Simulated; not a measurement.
# BiNiF3, r2SCAN +U with spin-orbit coupling: a self-consistent calculation at fixed positions

Program: an electronic-structure code (development build), plane waves with its own PAW datasets. The cell is a known structure type with other elements put in, at an estimated volume. It was generated, and needn't be a real material.

## Input

Lengths are in Å, energies in eV and positions fractional. Keys for the starting density, mixing and convergence are left out.

```yaml
crystal:
  lattice:
    - [4.072658, 0.0, 0.0]
    - [0.0, 4.072658, 0.0]
    - [0.0, 0.0, 4.072658]
  atoms:
    - { symbol: Bi, position: [0.5, 0.5, 0.5] }
    - { symbol: Ni, position: [0.0, 0.0, 0.0] }
    - { symbol: F, position: [0.5, 0.5, 0.0] }
    - { symbol: F, position: [0.0, 0.5, 0.5] }
    - { symbol: F, position: [0.5, 0.0, 0.5] }
kpoints:
  mp_grid: { grid: [5, 5, 5], shift: [0.0, 0.0, 0.0] }
magnetization:
  noncollinear: true
  spin_orbit: true
scf:
  occupations: { method: fermi_dirac, width: 0.0349 }
hamiltonian:
  pseudopotentials: { kind: paw_fr }
  xc: r2scan
  hubbard:
    projectors: all-electron-ortho-atomic
    sites: [{ species: Ni, l: d, u: 5.0, j: 0.89 }]
basis:
  ecutwfc: 500
```

## Result

- Free energy: -20641.9110 eV per cell, -4128.3822 eV per atom (its zero depends on the PAW datasets)
- Energy extrapolated to zero smearing: -20641.9047 eV per cell
- Valence electrons: 54
- k-points at the start of the run: 63 (the crystal's symmetry wasn't imposed)
- Spin: spinor wavefunctions, with every site's spin moment under 0.01 μB

Electrons near each atom are the smooth valence density's integral over a sphere (radii in Å: Bi 1.40, Ni 1.38, F 0.96). The spheres may overlap, only waves up to 11 Å⁻¹ are summed, and the values aren't ionic charges.

| Atom | Electrons |
|---|---|
| Bi 1 | 13.42 |
| Ni 2 | 17.12 |
| F 3 | 6.84 |
| F 4 | 6.84 |
| F 5 | 6.84 |

Eigenvalues of the Hubbard occupation matrices (spin and orbital together):

- Ni 2 3d: 0.91 0.91 0.96 0.96 0.96 0.96 0.97 0.97 0.97 0.97

Long-wave Fourier components of the smooth valence density, as its integral over the cell times exp(-iG·r), in electrons:

| h k l | d, Å | Re | Im |
|---|---|---|---|
| 0 0 1 | 4.073 | -0.81 | 0.00 |
| 0 1 0 | 4.073 | -0.81 | 0.00 |
| 1 0 0 | 4.073 | -0.81 | 0.00 |
| 0 1 1 | 2.880 | 15.8 | 0.00 |
| 0 1 -1 | 2.880 | 15.8 | 0.00 |
| 1 0 1 | 2.880 | 15.8 | 0.00 |
| 1 0 -1 | 2.880 | 15.8 | 0.00 |
| 1 1 0 | 2.880 | 15.8 | 0.00 |
| 1 -1 0 | 2.880 | 15.8 | 0.00 |
| 1 1 1 | 2.351 | 20.3 | 0.00 |
| 1 1 -1 | 2.351 | 20.3 | 0.00 |
| 1 -1 1 | 2.351 | 20.3 | 0.00 |
| 1 -1 -1 | 2.351 | 20.3 | 0.00 |
| 0 0 2 | 2.036 | 28.0 | 0.00 |

A later search on this cell and these settings reached a state 254 meV per atom lower, so the state above isn't the ground state.
